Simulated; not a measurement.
# YO3C, r2SCAN: a self-consistent calculation at fixed positions

Program: an electronic-structure code (development build), plane waves with its own PAW datasets. The cell is a known structure type with other elements put in, then strained and with its atoms displaced. It was generated, and needn't be a real material.

## Input

Lengths are in Å, energies in eV and positions fractional. Keys for the starting density, mixing and convergence are left out.

```yaml
crystal:
  lattice:
    - [3.690781, -0.000424, -0.001404]
    - [-0.000424, 3.688354, -0.001113]
    - [-0.001404, -0.001113, 3.687864]
  atoms:
    - { symbol: "Y", position: [0.016965, 0.982556, 0.049988] }
    - { symbol: O, position: [0.50028, 0.486455, 0.994137] }
    - { symbol: O, position: [0.006154, 0.495456, 0.470276] }
    - { symbol: O, position: [0.465809, 0.967277, 0.500172] }
    - { symbol: C, position: [0.559873, 0.4874, 0.50033] }
kpoints:
  mp_grid: { grid: [5, 5, 5], shift: [0.5, 0.5, 0.5] }
magnetization:
  spin_polarized: false
scf:
  occupations: { method: fermi_dirac }
  lower_state_search: "off"
hamiltonian:
  pseudopotentials: { kind: paw }
  xc: r2scan
basis:
  ecutwfc: 500
```

## Result

- Free energy: -5815.2441 eV per cell, -1163.0488 eV per atom (its zero depends on the PAW datasets)
- Energy extrapolated to zero smearing: -5815.2342 eV per cell
- Valence electrons: 33
- k-points at the start of the run: 63
- Spin: not polarised

Electrons near each atom are the smooth valence density's integral over a sphere (radii in Å: Y 1.40, O 0.95, C 1.06). The spheres may overlap, only waves up to 11 Å⁻¹ are summed, and the values aren't ionic charges.

| Atom | Electrons |
|---|---|
| Y 1 | 8.70 |
| O 2 | 5.63 |
| O 3 | 5.70 |
| O 4 | 5.64 |
| C 5 | 3.40 |

Long-wave Fourier components of the smooth valence density, as its integral over the cell times exp(-iG·r), in electrons:

| h k l | d, Å | Re | Im |
|---|---|---|---|
| 1 0 0 | 3.691 | -0.88 | -1.07 |
| 0 1 0 | 3.688 | -1.23 | 0.93 |
| 0 0 1 | 3.688 | -1.32 | -2.74 |
| 1 0 -1 | 2.610 | 1.78 | 2.26 |
| 1 -1 0 | 2.609 | 1.69 | -1.82 |
| 0 1 -1 | 2.609 | 1.63 | 0.31 |
| 1 1 0 | 2.609 | 2.24 | -1.72 |
| 1 0 1 | 2.608 | 1.46 | -2.30 |
| 0 1 1 | 2.607 | 1.91 | -1.20 |
| 1 1 -1 | 2.131 | 11.4 | 2.16 |
| 1 -1 -1 | 2.130 | 11.8 | -0.35 |
| 1 -1 1 | 2.130 | 11.5 | -0.82 |
| 1 1 1 | 2.129 | 11.4 | 1.64 |
| 2 0 0 | 1.845 | 10.7 | -0.17 |

This state isn't known to be the ground state.
